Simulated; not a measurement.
# Pb2F2Cl2, PBE: a self-consistent calculation at fixed positions

Program: an electronic-structure code (development build), plane waves with its own PAW datasets. The cell matches entry 1536802 of the Crystallography Open Database, at 1.034 times its volume per atom.

## Input

Lengths are in Å, energies in eV and positions fractional. Keys for the starting density, mixing and convergence are left out.

```yaml
crystal:
  lattice:
    - [4.152045, 0.0, 0.0]
    - [0.0, 4.152045, 0.0]
    - [0.0, 0.0, 7.307082]
  atoms:
    - { symbol: Pb, position: [0.25, 0.25, 0.2055] }
    - { symbol: Pb, position: [0.75, 0.75, 0.7945] }
    - { symbol: F, position: [0.75, 0.25, 0.0] }
    - { symbol: F, position: [0.25, 0.75, 0.0] }
    - { symbol: Cl, position: [0.25, 0.25, 0.6485] }
    - { symbol: Cl, position: [0.75, 0.75, 0.3515] }
kpoints:
  mp_grid: { grid: [4, 4, 3], shift: [0.5, 0.5, 0.5] }
magnetization:
  spin_polarized: false
scf:
  occupations: { method: fermi_dirac }
  lower_state_search: "off"
hamiltonian:
  pseudopotentials: { kind: paw }
  xc: pbe
basis:
  ecutwfc: 420
```

## Result

- Free energy: -27593.7570 eV per cell, -4598.9595 eV per atom (its zero depends on the PAW datasets)
- Energy extrapolated to zero smearing: -27593.7570 eV per cell
- Valence electrons: 56
- k-points at the start of the run: 6
- Spin: not polarised

Electrons near each atom are the smooth valence density's integral over a sphere (radii in Å: Pb 1.40, F 0.96, Cl 1.28). The spheres may overlap, only waves up to 11 Å⁻¹ are summed, and the values aren't ionic charges.

| Atom | Electrons |
|---|---|
| Pb 1 | 11.71 |
| Pb 2 | 11.71 |
| F 3 | 6.67 |
| F 4 | 6.67 |
| Cl 5 | 6.19 |
| Cl 6 | 6.19 |

Long-wave Fourier components of the smooth valence density, as its integral over the cell times exp(-iG·r), in electrons:

| h k l | d, Å | Re | Im |
|---|---|---|---|
| 0 0 1 | 7.307 | 12.7 | 0.00 |
| 0 0 2 | 3.654 | -5.56 | 0.00 |
| 0 1 1 | 3.610 | -9.67 | 0.00 |
| 0 1 -1 | 3.610 | 9.67 | 0.00 |
| 1 0 1 | 3.610 | -9.67 | 0.00 |
| 1 0 -1 | 3.610 | 9.67 | 0.00 |
| 1 1 0 | 2.936 | -10.5 | 0.00 |
| 1 -1 0 | 2.936 | 10.5 | 0.00 |
| 0 1 2 | 2.743 | -13.0 | 0.00 |
| 0 1 -2 | 2.743 | 13.0 | 0.00 |
| 1 0 2 | 2.743 | -13.0 | 0.00 |
| 1 0 -2 | 2.743 | 13.0 | 0.00 |
| 1 1 1 | 2.724 | 10.3 | 0.00 |
| 1 1 -1 | 2.724 | 10.3 | 0.00 |

This state isn't known to be the ground state.
